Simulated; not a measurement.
# OsP6Cs, RPBE: a self-consistent calculation at fixed positions

Program: an electronic-structure code (development build), plane waves with its own PAW datasets. The cell is a known structure type with other elements put in, then strained and with its atoms displaced. It was generated, and needn't be a real material.

## Input

Lengths are in Å, energies in eV and positions fractional. Keys for the starting density, mixing and convergence are left out.

```yaml
crystal:
  lattice:
    - [5.658267, 0.000513, 0.013638]
    - [-0.706701, 5.607087, -0.002925]
    - [-0.69389, -0.802193, 5.55394]
  atoms:
    - { symbol: Os, position: [0.006961, 0.001891, 0.99543] }
    - { symbol: P, position: [0.726773, 0.766627, 0.081879] }
    - { symbol: P, position: [0.106719, 0.714945, 0.783568] }
    - { symbol: P, position: [0.778065, 0.108735, 0.687049] }
    - { symbol: P, position: [0.269024, 0.221406, 0.8772] }
    - { symbol: P, position: [0.914049, 0.289368, 0.214054] }
    - { symbol: P, position: [0.197085, 0.890082, 0.252824] }
    - { symbol: Cs, position: [0.508317, 0.512774, 0.500869] }
kpoints:
  mp_grid: { grid: [3, 3, 3], shift: [0.0, 0.0, 0.5] }
magnetization:
  spin_polarized: false
scf:
  occupations: { method: fermi_dirac }
  lower_state_search: "off"
hamiltonian:
  pseudopotentials: { kind: paw }
  xc: rpbe
basis:
  ecutwfc: 420
```

## Result

- Free energy: -21619.7346 eV per cell, -2702.4668 eV per atom (its zero depends on the PAW datasets)
- Energy extrapolated to zero smearing: -21619.6485 eV per cell
- Valence electrons: 55
- k-points at the start of the run: 14
- Spin: not polarised

Electrons near each atom are the smooth valence density's integral over a sphere (radii in Å: Os 1.40, P 1.39, Cs 1.40). The spheres may overlap, only waves up to 11 Å⁻¹ are summed, and the values aren't ionic charges.

| Atom | Electrons |
|---|---|
| Os 1 | 16.94 |
| P 2 | 4.69 |
| P 3 | 4.74 |
| P 4 | 4.38 |
| P 5 | 4.79 |
| P 6 | 4.68 |
| P 7 | 5.26 |
| Cs 8 | 6.77 |

Long-wave Fourier components of the smooth valence density, as its integral over the cell times exp(-iG·r), in electrons:

| h k l | d, Å | Re | Im |
|---|---|---|---|
| 1 0 0 | 5.560 | 13.9 | -0.48 |
| 0 0 1 | 5.555 | 13.0 | 0.94 |
| 0 1 0 | 5.549 | 12.0 | 0.44 |
| 0 1 -1 | 4.241 | 14.7 | 0.12 |
| 1 -1 0 | 4.241 | 15.6 | -0.29 |
| 1 0 -1 | 4.234 | 15.7 | -1.02 |
| 1 0 1 | 3.683 | 16.4 | -1.62 |
| 1 1 0 | 3.675 | 15.9 | -1.25 |
| 0 1 1 | 3.672 | 15.8 | 0.84 |
| 1 -1 1 | 3.377 | 9.35 | -0.76 |
| 1 1 -1 | 3.367 | 9.07 | -0.68 |
| 1 -1 -1 | 3.365 | 9.74 | -1.39 |
| 1 1 1 | 2.832 | -1.01 | -0.80 |
| 2 0 0 | 2.780 | 6.65 | -1.65 |

This state isn't known to be the ground state.
